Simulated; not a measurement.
# Y2Ag2O4S2Rh2, r2SCAN: a self-consistent calculation at fixed positions

Program: an electronic-structure code (development build), plane waves with its own PAW datasets. The cell is a stack of two films. It was generated, and needn't be a real material.

## Input

Lengths are in Å, energies in eV and positions fractional. Keys for the starting density, mixing and convergence are left out.

```yaml
crystal:
  lattice:
    - [3.400868, -0.035802, -0.081553]
    - [-1.669428, -3.060124, 0.060304]
    - [-0.444464, -0.122887, 19.049095]
  atoms:
    - { symbol: "Y", position: [0.372908, 0.498242, 0.212711] }
    - { symbol: "Y", position: [0.409011, 0.514185, 0.535595] }
    - { symbol: Ag, position: [0.066551, 0.870146, 0.372166] }
    - { symbol: Ag, position: [0.708978, 0.160048, 0.057834] }
    - { symbol: O, position: [0.06646, 0.853055, 0.26826] }
    - { symbol: O, position: [0.760964, 0.188753, 0.593334] }
    - { symbol: O, position: [0.060317, 0.864034, 0.481987] }
    - { symbol: O, position: [0.718982, 0.173889, 0.164582] }
    - { symbol: S, position: [0.500742, 0.186698, 0.704879] }
    - { symbol: S, position: [0.207095, 0.571111, 0.863592] }
    - { symbol: Rh, position: [0.817748, 0.895223, 0.781962] }
    - { symbol: Rh, position: [0.509775, 0.244019, 0.929403] }
kpoints:
  mp_grid: { grid: [6, 6, 1], shift: [0.5, 0.5, 0.5] }
magnetization:
  spin_polarized: false
scf:
  occupations: { method: fermi_dirac }
  lower_state_search: "off"
hamiltonian:
  pseudopotentials: { kind: paw }
  xc: r2scan
basis:
  ecutwfc: 500
```

## Result

- Free energy: -39851.6141 eV per cell, -3320.9678 eV per atom (its zero depends on the PAW datasets)
- Energy extrapolated to zero smearing: -39851.5605 eV per cell
- Valence electrons: 130
- k-points at the start of the run: 18
- Spin: not polarised

Electrons near each atom are the smooth valence density's integral over a sphere (radii in Å: Y 1.40, Ag 1.40, O 0.95, S 1.32, Rh 1.40). The spheres may overlap, only waves up to 11 Å⁻¹ are summed, and the values aren't ionic charges.

| Atom | Electrons |
|---|---|
| Y 1 | 9.14 |
| Y 2 | 9.05 |
| Ag 3 | 18.17 |
| Ag 4 | 18.10 |
| O 5 | 5.78 |
| O 6 | 5.66 |
| O 7 | 5.76 |
| O 8 | 5.81 |
| S 9 | 5.17 |
| S 10 | 5.64 |
| Rh 11 | 16.25 |
| Rh 12 | 16.28 |

Long-wave Fourier components of the smooth valence density, as its integral over the cell times exp(-iG·r), in electrons:

| h k l | d, Å | Re | Im |
|---|---|---|---|
| 0 0 1 | 19.032 | 8.69 | -2.97 |
| 0 0 2 | 9.516 | 2.41 | 10.6 |
| 0 0 3 | 6.344 | -5.54 | -3.73 |
| 0 0 4 | 4.758 | 3.16 | -9.79 |
| 0 0 5 | 3.806 | 7.38 | 13.2 |
| 0 0 6 | 3.172 | -17.9 | -16.8 |
| 0 1 0 | 3.077 | 22.3 | -7.82 |
| 0 1 1 | 3.044 | 5.98 | -27.4 |
| 0 1 -1 | 3.031 | -4.30 | -25.5 |
| 1 0 0 | 3.001 | -0.04 | 13.9 |
| 1 0 -1 | 2.981 | -9.57 | 28.5 |
| 1 0 1 | 2.949 | -31.2 | 7.68 |
| 1 -1 0 | 2.948 | -0.22 | -12.5 |
| 0 1 2 | 2.940 | -24.7 | -11.0 |

This state isn't known to be the ground state.
